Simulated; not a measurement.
# PdSn3, PBE: a self-consistent calculation at fixed positions

Program: an electronic-structure code (development build), plane waves with its own PAW datasets. The cell is a known structure type with other elements put in, then strained and with its atoms displaced. It was generated, and needn't be a real material.

## Input

Lengths are in Å, energies in eV and positions fractional. Keys for the starting density, mixing and convergence are left out.

```yaml
crystal:
  lattice:
    - [4.396611, 0.012726, -0.024902]
    - [0.012726, 4.316972, -0.058444]
    - [-0.024902, -0.058444, 4.433313]
  atoms:
    - { symbol: Pd, position: [0.02164, 0.944022, 0.06401] }
    - { symbol: Sn, position: [0.033819, 0.462664, 0.578009] }
    - { symbol: Sn, position: [0.506313, 0.069999, 0.446525] }
    - { symbol: Sn, position: [0.456815, 0.508151, 0.86139] }
kpoints:
  mp_grid: { grid: [4, 4, 4], shift: [0.5, 0.0, 0.0] }
magnetization:
  spin_polarized: false
scf:
  occupations: { method: fermi_dirac, width: 0.0306 }
  lower_state_search: "off"
hamiltonian:
  pseudopotentials: { kind: paw }
  xc: pbe
basis:
  ecutwfc: 420
```

## Result

- Free energy: -25041.7009 eV per cell, -6260.4252 eV per atom (its zero depends on the PAW datasets)
- Energy extrapolated to zero smearing: -25041.6983 eV per cell
- Valence electrons: 60
- k-points at the start of the run: 32
- Spin: not polarised

Electrons near each atom are the smooth valence density's integral over a sphere (radii in Å: Pd 1.40, Sn 1.40). The spheres may overlap, only waves up to 11 Å⁻¹ are summed, and the values aren't ionic charges.

| Atom | Electrons |
|---|---|
| Pd 1 | 17.23 |
| Sn 2 | 12.65 |
| Sn 3 | 12.42 |
| Sn 4 | 12.71 |

Long-wave Fourier components of the smooth valence density, as its integral over the cell times exp(-iG·r), in electrons:

| h k l | d, Å | Re | Im |
|---|---|---|---|
| 0 0 1 | 4.432 | 0.98 | 3.83 |
| 1 0 0 | 4.396 | 4.06 | -6.61 |
| 0 1 0 | 4.316 | 2.44 | -1.32 |
| 1 0 -1 | 3.139 | 4.39 | 2.58 |
| 0 1 -1 | 3.134 | 3.95 | 26.5 |
| 1 0 1 | 3.104 | 8.45 | -5.96 |
| 1 1 0 | 3.088 | 4.06 | 8.05 |
| 1 -1 0 | 3.071 | 3.24 | -2.60 |
| 0 1 1 | 3.051 | 5.97 | -7.88 |
| 1 1 -1 | 2.567 | 24.8 | -0.07 |
| 1 -1 1 | 2.538 | 18.0 | -2.31 |
| 1 -1 -1 | 2.511 | 29.4 | -3.72 |
| 1 1 1 | 2.502 | 25.6 | 0.13 |
| 0 0 2 | 2.216 | 12.8 | -1.64 |

This state isn't known to be the ground state.
